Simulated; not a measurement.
# Tb2Au2Si2, revPBE +U: a self-consistent calculation at fixed positions

Program: an electronic-structure code (development build), plane waves with its own PAW datasets. The cell is a known structure type with other elements put in, then strained and with its atoms displaced. It was generated, and needn't be a real material.

## Input

Lengths are in Å, energies in eV and positions fractional. Keys for the starting density, mixing and convergence are left out.

```yaml
crystal:
  lattice:
    - [4.326859, 0.012985, 0.028204]
    - [-2.152185, 3.730356, -0.027407]
    - [0.045554, -0.024814, 6.959652]
  atoms:
    - { symbol: Tb, position: [0.019351, 0.989006, 0.489123] }
    - { symbol: Au, position: [0.663138, 0.33401, 0.222474] }
    - { symbol: Au, position: [0.68699, 0.31824, 0.786336] }
    - { symbol: Tb, position: [0.001687, 0.005509, 0.002157] }
    - { symbol: Si, position: [0.338549, 0.66727, 0.300178] }
    - { symbol: Si, position: [0.3366, 0.679211, 0.704586] }
kpoints:
  mp_grid: { grid: [5, 5, 3], shift: [0.0, 0.5, 0.0] }
magnetization:
  spin_polarized: false
scf:
  occupations: { method: fermi_dirac, width: 0.0668 }
hamiltonian:
  pseudopotentials: { kind: paw }
  xc: revpbe
  hubbard:
    projectors: all-electron-ortho-atomic
    sites: [{ species: Tb, l: f, u_eff: 6.26 }]
basis:
  ecutwfc: 420
```

## Result

- Free energy: -47488.1736 eV per cell, -7914.6956 eV per atom (its zero depends on the PAW datasets)
- Energy extrapolated to zero smearing: -47488.1504 eV per cell
- Valence electrons: 84
- k-points at the start of the run: 38
- Spin: not polarised

Electrons near each atom are the smooth valence density's integral over a sphere (radii in Å: Tb 1.40, Au 1.40, Si 1.40). The spheres may overlap, only waves up to 11 Å⁻¹ are summed, and the values aren't ionic charges.

| Atom | Electrons |
|---|---|
| Tb 1 | 16.92 |
| Au 2 | 18.13 |
| Au 3 | 18.12 |
| Tb 4 | 16.85 |
| Si 5 | 3.57 |
| Si 6 | 3.51 |

Eigenvalues of the Hubbard occupation matrices (for one spin):

- Tb 1 4f: 0.02 0.03 0.03 1.00 1.00 1.00 1.00
- Tb 4 4f: 0.01 0.02 0.06 1.00 1.00 1.00 1.00

Long-wave Fourier components of the smooth valence density, as its integral over the cell times exp(-iG·r), in electrons:

| h k l | d, Å | Re | Im |
|---|---|---|---|
| 0 0 1 | 6.959 | 5.01 | -1.53 |
| 1 0 0 | 3.754 | 12.4 | 19.7 |
| 0 1 0 | 3.737 | 12.4 | -20.9 |
| 1 -1 0 | 3.735 | 8.73 | -21.4 |
| 0 0 2 | 3.479 | -1.16 | 2.84 |
| 1 0 1 | 3.315 | -2.51 | 7.37 |
| 1 -1 1 | 3.311 | -4.34 | -5.66 |
| 0 1 -1 | 3.302 | -2.29 | -6.77 |
| 1 0 -1 | 3.293 | -0.87 | 5.88 |
| 0 1 1 | 3.282 | -1.40 | -6.27 |
| 1 -1 -1 | 3.270 | -0.28 | 1.42 |
| 1 -1 2 | 2.565 | 31.2 | 12.0 |
| 1 0 2 | 2.562 | 27.7 | -15.5 |
| 0 1 -2 | 2.556 | 27.7 | 14.7 |

This state isn't known to be the ground state.
